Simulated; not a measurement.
# K2Cu2Hf2Si6, a composed functional: a self-consistent calculation at fixed positions

Program: an electronic-structure code (development build), plane waves with its own PAW datasets. The cell is a known structure type with other elements put in, at an estimated volume. It was generated, and needn't be a real material.

## Input

Lengths are in Å, energies in eV and positions fractional. Keys for the starting density, mixing and convergence are left out.

```yaml
crystal:
  lattice:
    - [3.517531, 0.0, 0.0]
    - [1.758766, -6.629557, 0.0]
    - [0.0, 0.0, -9.241918]
  atoms:
    - { symbol: K, position: [0.7447, 0.5106, 0.75] }
    - { symbol: K, position: [0.2553, 0.4894, 0.25] }
    - { symbol: Cu, position: [0.4613, 0.0774, 0.75] }
    - { symbol: Cu, position: [0.5387, 0.9226, 0.25] }
    - { symbol: Hf, position: [0.0, 0.0, 0.0] }
    - { symbol: Hf, position: [0.0, 0.0, 0.5] }
    - { symbol: Si, position: [0.063, 0.874, 0.75] }
    - { symbol: Si, position: [0.937, 0.126, 0.25] }
    - { symbol: Si, position: [0.378, 0.244, 0.9515] }
    - { symbol: Si, position: [0.622, 0.756, 0.4515] }
    - { symbol: Si, position: [0.622, 0.756, 0.0485] }
    - { symbol: Si, position: [0.378, 0.244, 0.5485] }
kpoints:
  mp_grid: { grid: [5, 3, 2], shift: [0.0, 0.0, 0.5] }
magnetization:
  spin_polarized: false
scf:
  occupations: { method: fermi_dirac }
  lower_state_search: "off"
hamiltonian:
  pseudopotentials: { kind: paw }
  xc: { exchange: slater, correlation: pbe }
basis:
  ecutwfc: 420
```

## Result

- Free energy: -50348.4226 eV per cell, -4195.7019 eV per atom (its zero depends on the PAW datasets)
- Energy extrapolated to zero smearing: -50348.2957 eV per cell
- Valence electrons: 132
- k-points at the start of the run: 8
- Spin: not polarised

Electrons near each atom are the smooth valence density's integral over a sphere (radii in Å: K 1.40, Cu 1.40, Hf 1.40, Si 1.40). The spheres may overlap, only waves up to 11 Å⁻¹ are summed, and the values aren't ionic charges.

| Atom | Electrons |
|---|---|
| K 1 | 7.98 |
| K 2 | 7.98 |
| Cu 3 | 19.33 |
| Cu 4 | 19.33 |
| Hf 5 | 24.76 |
| Hf 6 | 24.76 |
| Si 7 | 3.70 |
| Si 8 | 3.70 |
| Si 9 | 3.56 |
| Si 10 | 3.56 |
| Si 11 | 3.56 |
| Si 12 | 3.56 |

Long-wave Fourier components of the smooth valence density, as its integral over the cell times exp(-iG·r), in electrons:

| h k l | d, Å | Re | Im |
|---|---|---|---|
| 0 1 0 | 6.630 | 68.3 | 0.00 |
| 0 1 1 | 5.387 | 14.7 | 0.00 |
| 0 1 -1 | 5.387 | -14.7 | 0.00 |
| 0 0 2 | 4.621 | -0.74 | 0.00 |
| 0 1 2 | 3.791 | 21.6 | 0.00 |
| 0 1 -2 | 3.791 | 21.6 | 0.00 |
| 1 1 0 | 3.400 | 6.24 | 0.00 |
| 1 0 0 | 3.400 | 6.24 | 0.00 |
| 0 2 0 | 3.315 | 59.5 | 0.00 |
| 1 1 1 | 3.191 | 1.46 | 0.00 |
| 1 1 -1 | 3.191 | -1.46 | 0.00 |
| 1 0 1 | 3.191 | -1.46 | 0.00 |
| 1 0 -1 | 3.191 | 1.46 | 0.00 |
| 0 2 1 | 3.120 | 23.6 | 0.00 |

This state isn't known to be the ground state.
